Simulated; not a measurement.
# Ge2Lu2Au2, r2SCAN: a self-consistent calculation at fixed positions

Program: an electronic-structure code (development build), plane waves with its own PAW datasets. The cell is strained, with displaced atoms. It was generated, and needn't be a real material.

## Input

Lengths are in Å, energies in eV and positions fractional. Keys for the starting density, mixing and convergence are left out.

```yaml
crystal:
  lattice:
    - [4.25265, 0.023442, 0.04389]
    - [-2.106024, 3.768924, 0.015123]
    - [0.071326, 0.069557, 6.944558]
  atoms:
    - { symbol: Ge, position: [0.259996, 0.672071, 0.284882] }
    - { symbol: Ge, position: [0.637803, 0.304812, 0.759336] }
    - { symbol: Lu, position: [0.047699, 0.95275, 0.962346] }
    - { symbol: Lu, position: [0.917458, 0.942889, 0.536475] }
    - { symbol: Au, position: [0.329192, 0.700653, 0.692403] }
    - { symbol: Au, position: [0.613297, 0.309528, 0.210406] }
kpoints:
  mp_grid: { grid: [5, 5, 3], shift: [0.0, 0.5, 0.0] }
magnetization:
  spin_polarized: false
scf:
  occupations: { method: fermi_dirac }
  lower_state_search: "off"
hamiltonian:
  pseudopotentials: { kind: paw }
  xc: r2scan
basis:
  ecutwfc: 500
```

## Result

- Free energy: -64422.1596 eV per cell, -10737.0266 eV per atom (its zero depends on the PAW datasets)
- Energy extrapolated to zero smearing: -64422.1356 eV per cell
- Valence electrons: 116
- k-points at the start of the run: 38
- Spin: not polarised

Electrons near each atom are the smooth valence density's integral over a sphere (radii in Å: Ge 1.40, Lu 1.40, Au 1.40). The spheres may overlap, only waves up to 11 Å⁻¹ are summed, and the values aren't ionic charges.

| Atom | Electrons |
|---|---|
| Ge 1 | 13.26 |
| Ge 2 | 13.54 |
| Lu 3 | 23.06 |
| Lu 4 | 23.23 |
| Au 5 | 18.45 |
| Au 6 | 18.12 |

Long-wave Fourier components of the smooth valence density, as the integral over the cell of the density times exp(-iG·r), in electrons:

| h k l | d, Å | Re | Im |
|---|---|---|---|
| 0 0 1 | 6.942 | -3.93 | 10.2 |
| 0 1 0 | 3.780 | 18.4 | 12.1 |
| 1 0 0 | 3.723 | 10.2 | -1.78 |
| 1 -1 0 | 3.689 | 6.10 | -14.5 |
| 0 0 2 | 3.471 | -8.09 | -9.05 |
| 0 1 1 | 3.348 | -5.76 | -0.77 |
| 1 0 1 | 3.319 | 0.86 | 0.01 |
| 0 1 -1 | 3.293 | 8.32 | -20.9 |
| 1 -1 1 | 3.269 | -3.44 | -13.6 |
| 1 -1 -1 | 3.247 | 4.98 | -27.3 |
| 1 0 -1 | 3.244 | 1.17 | -10.5 |
| 0 1 2 | 2.582 | 38.5 | 13.2 |
| 1 0 2 | 2.574 | 47.5 | 11.6 |
| 1 -1 2 | 2.538 | 48.3 | 2.16 |

This state isn't known to be the ground state.
